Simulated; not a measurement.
# Pb2Nb6, PBE: a self-consistent calculation at fixed positions

Program: an electronic-structure code (development build), plane waves with its own PAW datasets. The cell matches entry 1522362 of the Crystallography Open Database, at 1.011 times its volume per atom.

## Input

Lengths are in Å, energies in eV and positions fractional. Keys for the starting density, mixing and convergence are left out.

```yaml
crystal:
  lattice:
    - [5.338474, 0.0, 0.0]
    - [0.0, 5.338474, 0.0]
    - [0.0, 0.0, 5.338474]
  atoms:
    - { symbol: Pb, position: [0.0, 0.0, 0.0] }
    - { symbol: Pb, position: [0.5, 0.5, 0.5] }
    - { symbol: Nb, position: [0.25, 0.0, 0.5] }
    - { symbol: Nb, position: [0.5, 0.75, 0.0] }
    - { symbol: Nb, position: [0.75, 0.0, 0.5] }
    - { symbol: Nb, position: [0.5, 0.25, 0.0] }
    - { symbol: Nb, position: [0.0, 0.5, 0.75] }
    - { symbol: Nb, position: [0.0, 0.5, 0.25] }
kpoints:
  mp_grid: { grid: [4, 4, 4], shift: [0.5, 0.5, 0.5] }
magnetization:
  spin_polarized: false
scf:
  occupations: { method: fermi_dirac }
  lower_state_search: "off"
hamiltonian:
  pseudopotentials: { kind: paw }
  xc: pbe
basis:
  ecutwfc: 420
```

## Result

- Free energy: -51125.7923 eV per cell, -6390.7240 eV per atom (its zero depends on the PAW datasets)
- Energy extrapolated to zero smearing: -51125.6270 eV per cell
- Valence electrons: 106
- k-points at the start of the run: 4
- Spin: not polarised

Electrons near each atom are the smooth valence density's integral over a sphere (radii in Å: Pb 1.40, Nb 1.40). The spheres may overlap, only waves up to 11 Å⁻¹ are summed, and the values aren't ionic charges.

| Atom | Electrons |
|---|---|
| Pb 1 | 12.41 |
| Pb 2 | 12.41 |
| Nb 3 | 11.42 |
| Nb 4 | 11.42 |
| Nb 5 | 11.42 |
| Nb 6 | 11.42 |
| Nb 7 | 11.42 |
| Nb 8 | 11.42 |

Long-wave Fourier components of the smooth valence density, as its integral over the cell times exp(-iG·r), in electrons:

| h k l | d, Å | Re | Im |
|---|---|---|---|
| 0 1 1 | 3.775 | 1.43 | 0.00 |
| 0 1 -1 | 3.775 | 1.43 | 0.00 |
| 1 0 1 | 3.775 | 1.43 | 0.00 |
| 1 0 -1 | 3.775 | 1.43 | 0.00 |
| 1 1 0 | 3.775 | 1.43 | 0.00 |
| 1 -1 0 | 3.775 | 1.43 | 0.00 |
| 0 0 2 | 2.669 | 25.0 | 0.00 |
| 0 2 0 | 2.669 | 25.0 | 0.00 |
| 2 0 0 | 2.669 | 25.0 | 0.00 |
| 0 1 2 | 2.387 | 19.9 | 0.00 |
| 0 1 -2 | 2.387 | 19.9 | 0.00 |
| 0 2 1 | 2.387 | -19.9 | 0.00 |
| 0 2 -1 | 2.387 | -19.9 | 0.00 |
| 1 0 2 | 2.387 | -19.9 | 0.00 |

This state isn't known to be the ground state.
